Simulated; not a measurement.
# Sr2InTiO6, PBE with spin-orbit coupling: a self-consistent calculation at fixed positions

Program: an electronic-structure code (development build), plane waves with its own PAW datasets. The cell is a known structure type with other elements put in, then strained and with its atoms displaced. It was generated, and needn't be a real material.

## Input

Lengths are in Å, energies in eV and positions fractional. Keys for the starting density, mixing and convergence are left out.

```yaml
crystal:
  lattice:
    - [0.085164, 5.692989, 0.004901]
    - [5.726456, 0.085164, -0.023554]
    - [2.922509, 2.885602, -4.080234]
  atoms:
    - { symbol: Sr, position: [0.731345, 0.222123, 0.532056] }
    - { symbol: Sr, position: [0.26213, 0.768482, 0.480405] }
    - { symbol: In, position: [0.005188, 0.007618, 0.987515] }
    - { symbol: Ti, position: [0.514024, 0.494856, 0.982481] }
    - { symbol: O, position: [0.295218, 0.266626, 0.446111] }
    - { symbol: O, position: [0.728232, 0.740528, 0.529841] }
    - { symbol: O, position: [0.28721, 0.232632, 0.998812] }
    - { symbol: O, position: [0.198036, 0.700929, 0.021566] }
    - { symbol: O, position: [0.704801, 0.772721, 0.982751] }
    - { symbol: O, position: [0.77466, 0.295628, 0.990692] }
kpoints:
  mp_grid: { grid: [4, 4, 5], shift: [0.0, 0.0, 0.0] }
magnetization:
  noncollinear: true
  spin_orbit: true
scf:
  occupations: { method: fermi_dirac }
hamiltonian:
  pseudopotentials: { kind: paw_fr }
  xc: pbe
basis:
  ecutwfc: 420
```

## Result

- Free energy: -18602.9664 eV per cell, -1860.2966 eV per atom (its zero depends on the PAW datasets)
- Energy extrapolated to zero smearing: -18602.8596 eV per cell
- Valence electrons: 81
- k-points at the start of the run: 42
- Spin: spinor wavefunctions, with every site's spin moment under 0.01 μB

Electrons near each atom are the smooth valence density's integral over a sphere (radii in Å: Sr 1.40, In 1.40, Ti 1.40, O 0.95). The spheres may overlap, only waves up to 11 Å⁻¹ are summed, and the values aren't ionic charges.

| Atom | Electrons |
|---|---|
| Sr 1 | 8.04 |
| Sr 2 | 8.01 |
| In 3 | 11.83 |
| Ti 4 | 12.39 |
| O 5 | 5.67 |
| O 6 | 5.70 |
| O 7 | 5.69 |
| O 8 | 5.64 |
| O 9 | 5.66 |
| O 10 | 5.72 |

Long-wave Fourier components of the smooth valence density, as its integral over the cell times exp(-iG·r), in electrons:

| h k l | d, Å | Re | Im |
|---|---|---|---|
| 0 1 1 | 4.701 | -2.37 | -1.01 |
| 1 0 0 | 4.669 | -3.14 | 0.79 |
| 0 1 0 | 4.665 | -0.10 | -0.75 |
| 1 0 1 | 4.660 | -2.60 | 0.04 |
| 1 1 1 | 4.098 | 15.2 | -0.02 |
| 0 0 1 | 4.071 | 16.4 | 1.61 |
| 1 -1 0 | 3.977 | 15.0 | -1.70 |
| 1 1 2 | 2.894 | 14.1 | 0.08 |
| 1 1 0 | 2.881 | 13.1 | 0.92 |
| 0 2 1 | 2.862 | 15.1 | 1.45 |
| 1 -1 -1 | 2.855 | 14.1 | -1.90 |
| 2 0 1 | 2.845 | 16.0 | -2.84 |
| 1 -1 1 | 2.835 | 13.0 | 0.46 |
| 1 2 2 | 2.471 | -4.19 | -1.12 |

This state isn't known to be the ground state.
